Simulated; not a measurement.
# BeSe, LDA: a self-consistent calculation at fixed positions

Program: an electronic-structure code (development build), plane waves with its own PAW datasets. The cell matches entry 9008837 of the Crystallography Open Database, at 0.995 times its volume per atom.

## Input

Lengths are in Å, energies in eV and positions fractional. Keys for the starting density, mixing and convergence are left out.

```yaml
crystal:
  lattice:
    - [0.0, 2.530575, 2.530575]
    - [2.530575, 0.0, 2.530575]
    - [2.530575, 2.530575, 0.0]
  atoms:
    - { symbol: Be, position: [0.0, 0.0, 0.0] }
    - { symbol: Se, position: [0.25, 0.25, 0.25] }
kpoints:
  mp_grid: { grid: [6, 6, 6], shift: [0.0, 0.0, 0.0] }
magnetization:
  spin_polarized: false
scf:
  occupations: { method: fermi_dirac }
  lower_state_search: "off"
hamiltonian:
  pseudopotentials: { kind: paw }
  xc: lda
basis:
  ecutwfc: 420
```

## Result

- Free energy: -5473.1302 eV per cell, -2736.5651 eV per atom (its zero depends on the PAW datasets)
- Energy extrapolated to zero smearing: -5473.1302 eV per cell
- Valence electrons: 18
- k-points at the start of the run: 16
- Spin: not polarised

Electrons near each atom are the smooth valence density's integral over a sphere (radii in Å: Be 1.31, Se 1.40). The spheres may overlap, only waves up to 11 Å⁻¹ are summed, and the values aren't ionic charges.

| Atom | Electrons |
|---|---|
| Be 1 | 2.28 |
| Se 2 | 15.32 |

Long-wave Fourier components of the smooth valence density, as its integral over the cell times exp(-iG·r), in electrons:

| h k l | d, Å | Re | Im |
|---|---|---|---|
| 0 0 1 | 2.922 | 0.53 | -10.8 |
| 0 1 0 | 2.922 | 0.53 | -10.8 |
| 1 0 0 | 2.922 | 0.53 | -10.8 |
| 1 1 1 | 2.922 | 0.53 | 10.8 |
| 0 1 1 | 2.531 | -9.34 | 0.00 |
| 1 0 1 | 2.531 | -9.34 | 0.00 |
| 1 1 0 | 2.531 | -9.34 | 0.00 |
| 0 1 -1 | 1.789 | 6.90 | 0.00 |
| 1 0 -1 | 1.789 | 6.90 | 0.00 |
| 1 1 2 | 1.789 | 6.90 | 0.00 |
| 1 2 1 | 1.789 | 6.90 | 0.00 |
| 1 -1 0 | 1.789 | 6.90 | 0.00 |
| 2 1 1 | 1.789 | 6.90 | 0.00 |
| 1 1 -1 | 1.526 | -0.10 | -5.69 |

This state isn't known to be the ground state.
